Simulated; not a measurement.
# InO6RuBa2, r2SCAN: a self-consistent calculation at fixed positions

Program: an electronic-structure code (development build), plane waves with its own PAW datasets. The cell is disordered. It was generated, and needn't be a real material.

## Input

Lengths are in Å, energies in eV and positions fractional. Keys for the starting density, mixing and convergence are left out.

```yaml
crystal:
  lattice:
    - [5.983707, -0.944433, 0.508588]
    - [0.405478, 4.670643, -0.070864]
    - [0.293719, -0.695963, 5.704058]
  atoms:
    - { symbol: In, position: [0.805867, 0.678329, 0.348261] }
    - { symbol: O, position: [0.210474, 0.691872, 0.16996] }
    - { symbol: O, position: [0.995545, 0.567101, 0.801135] }
    - { symbol: O, position: [0.156918, 0.888082, 0.773587] }
    - { symbol: O, position: [0.707293, 0.241764, 0.453197] }
    - { symbol: O, position: [0.317092, 0.135473, 0.94152] }
    - { symbol: O, position: [0.345029, 0.779986, 0.519318] }
    - { symbol: Ru, position: [0.524689, 0.547354, 0.741939], spin: 2.0 }
    - { symbol: Ba, position: [0.769268, 0.110097, 0.979157] }
    - { symbol: Ba, position: [0.154923, 0.22971, 0.406816] }
kpoints:
  mp_grid: { grid: [3, 4, 3], shift: [0.0, 0.0, 0.5] }
magnetization:
  spin_polarized: true
scf:
  occupations: { method: fermi_dirac }
hamiltonian:
  pseudopotentials: { kind: paw }
  xc: r2scan
basis:
  ecutwfc: 500
```

## Result

- Free energy: -26831.1447 eV per cell, -2683.1145 eV per atom (its zero depends on the PAW datasets)
- Energy extrapolated to zero smearing: -26831.0871 eV per cell
- Valence electrons: 85
- k-points at the start of the run: 19
- Spin: collinear
- Total spin moment of the cell: about 1.6 μB

Electrons near each atom are the smooth valence density's integral over a sphere (radii in Å: In 1.40, O 0.95, Ru 1.40, Ba 1.40). The spheres may overlap, only waves up to 11 Å⁻¹ are summed, and the values aren't ionic charges. The spin moments are the program's own, from other spheres that don't overlap.

| Atom | Electrons | Spin moment, μB |
|---|---|---|
| In 1 | 11.48 | -0.01 |
| O 2 | 5.37 | -0.76 |
| O 3 | 5.47 | -0.21 |
| O 4 | 5.38 | -0.03 |
| O 5 | 5.60 | 0.00 |
| O 6 | 5.45 | -0.12 |
| O 7 | 5.45 | 0.18 |
| Ru 8 | 14.63 | 2.02 |
| Ba 9 | 7.43 | 0.01 |
| Ba 10 | 7.45 | 0.01 |

Long-wave Fourier components of the smooth valence density, as its integral over the cell times exp(-iG·r), in electrons:

| h k l | d, Å | Re | Im |
|---|---|---|---|
| 1 0 0 | 6.000 | -1.78 | -0.61 |
| 0 0 1 | 5.644 | -6.28 | 8.59 |
| 0 1 0 | 4.642 | -9.04 | 9.12 |
| 1 0 1 | 4.444 | 7.07 | -14.6 |
| 1 0 -1 | 3.844 | -3.39 | 5.14 |
| 0 1 -1 | 3.821 | 6.78 | 1.63 |
| 1 -1 0 | 3.768 | 1.70 | -8.53 |
| 1 1 0 | 3.583 | 8.33 | -5.51 |
| 1 -1 1 | 3.450 | -0.15 | 3.84 |
| 0 1 1 | 3.388 | 5.02 | -8.83 |
| 1 1 -1 | 3.036 | -6.81 | -3.96 |
| 1 1 1 | 3.014 | 3.49 | 18.0 |
| 2 0 0 | 3.000 | -10.9 | -1.21 |
| 1 -1 -1 | 2.891 | -3.21 | -5.41 |

This state isn't known to be the ground state.
